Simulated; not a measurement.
# Ba8Pd3Br4O8, r2SCAN: a self-consistent calculation at fixed positions

Program: an electronic-structure code (development build), plane waves with its own PAW datasets. The cell is a crystal's, with a point defect. It was generated, and needn't be a real material.

## Input

Lengths are in Å, energies in eV and positions fractional. Keys for the starting density, mixing and convergence are left out.

```yaml
crystal:
  lattice:
    - [6.464663, 3.735936, -0.019866]
    - [-4.315994, 7.482644, 0.011826]
    - [-2.185965, 1.246598, 9.829635]
  atoms:
    - { symbol: Ba, position: [0.380642, 0.430574, 0.235616] }
    - { symbol: Ba, position: [0.383236, 0.935052, 0.245941] }
    - { symbol: Ba, position: [0.868193, 0.176783, 0.250157] }
    - { symbol: Ba, position: [0.871932, 0.687485, 0.242203] }
    - { symbol: Ba, position: [0.132227, 0.316433, 0.751655] }
    - { symbol: Ba, position: [0.117136, 0.808328, 0.751366] }
    - { symbol: Ba, position: [0.6156, 0.066612, 0.756845] }
    - { symbol: Ba, position: [0.628329, 0.562679, 0.757666] }
    - { symbol: Pd, position: [0.243955, 0.124659, 0.495192] }
    - { symbol: Pd, position: [0.745531, 0.372878, 0.495472] }
    - { symbol: Pd, position: [0.746529, 0.881968, 0.497087] }
    - { symbol: Br, position: [0.00797, 0.011027, 0.998121] }
    - { symbol: Br, position: [0.996753, 0.497381, 0.999537] }
    - { symbol: Br, position: [0.502785, 0.251736, 0.99564] }
    - { symbol: Br, position: [0.500186, 0.750093, 0.995409] }
    - { symbol: O, position: [0.220081, 0.16795, 0.320337] }
    - { symbol: O, position: [0.211265, 0.670589, 0.316772] }
    - { symbol: O, position: [0.721696, 0.415933, 0.32187] }
    - { symbol: O, position: [0.71396, 0.928763, 0.31469] }
    - { symbol: O, position: [0.282851, 0.085265, 0.679099] }
    - { symbol: O, position: [0.294873, 0.572116, 0.677649] }
    - { symbol: O, position: [0.788085, 0.325267, 0.685308] }
    - { symbol: O, position: [0.771839, 0.831119, 0.68056] }
kpoints:
  mp_grid: { grid: [3, 2, 2], shift: [0.5, 0.5, 0.5] }
magnetization:
  spin_polarized: false
scf:
  occupations: { method: fermi_dirac }
  lower_state_search: "off"
hamiltonian:
  pseudopotentials: { kind: paw }
  xc: r2scan
basis:
  ecutwfc: 500
```

## Result

- Free energy: -84417.5646 eV per cell, -3670.3289 eV per atom (its zero depends on the PAW datasets)
- Energy extrapolated to zero smearing: -84417.1942 eV per cell
- Valence electrons: 210
- k-points at the start of the run: 6
- Spin: not polarised

Electrons near each atom are the smooth valence density's integral over a sphere (radii in Å: Ba 1.40, Pd 1.40, Br 1.40, O 0.95). The spheres may overlap, only waves up to 11 Å⁻¹ are summed, and the values aren't ionic charges.

| Atom | Electrons |
|---|---|
| Ba 1 | 7.37 |
| Ba 2 | 7.39 |
| Ba 3 | 7.41 |
| Ba 4 | 7.38 |
| Ba 5 | 7.40 |
| Ba 6 | 7.35 |
| Ba 7 | 7.39 |
| Ba 8 | 7.40 |
| Pd 9 | 18.22 |
| Pd 10 | 18.13 |
| Pd 11 | 18.04 |
| Br 12 | 6.13 |
| Br 13 | 6.13 |
| Br 14 | 6.15 |
| Br 15 | 6.14 |
| O 16 | 5.81 |
| O 17 | 5.52 |
| O 18 | 5.84 |
| O 19 | 5.79 |
| O 20 | 5.75 |
| O 21 | 5.54 |
| O 22 | 5.70 |
| O 23 | 5.75 |

Long-wave Fourier components of the smooth valence density, as its integral over the cell times exp(-iG·r), in electrons:

| h k l | d, Å | Re | Im |
|---|---|---|---|
| 0 0 1 | 9.823 | -43.3 | -0.84 |
| 0 1 0 | 8.432 | 12.8 | -13.9 |
| 1 0 0 | 7.402 | -1.70 | 17.1 |
| 0 1 1 | 7.220 | -13.0 | 10.5 |
| 1 0 -1 | 6.323 | -1.27 | -15.3 |
| 0 1 -1 | 5.805 | -12.4 | 13.4 |
| 1 1 0 | 5.645 | -10.6 | -9.90 |
| 1 0 1 | 5.572 | 0.70 | -15.7 |
| 1 -1 0 | 5.484 | 10.7 | -9.60 |
| 1 -1 -1 | 5.363 | -9.55 | 8.51 |
| 1 1 1 | 4.994 | 9.72 | 9.45 |
| 0 0 2 | 4.912 | -13.3 | 2.18 |
| 1 1 -1 | 4.801 | 9.15 | 10.4 |
| 0 1 2 | 4.713 | 12.1 | -9.71 |

This state isn't known to be the ground state.
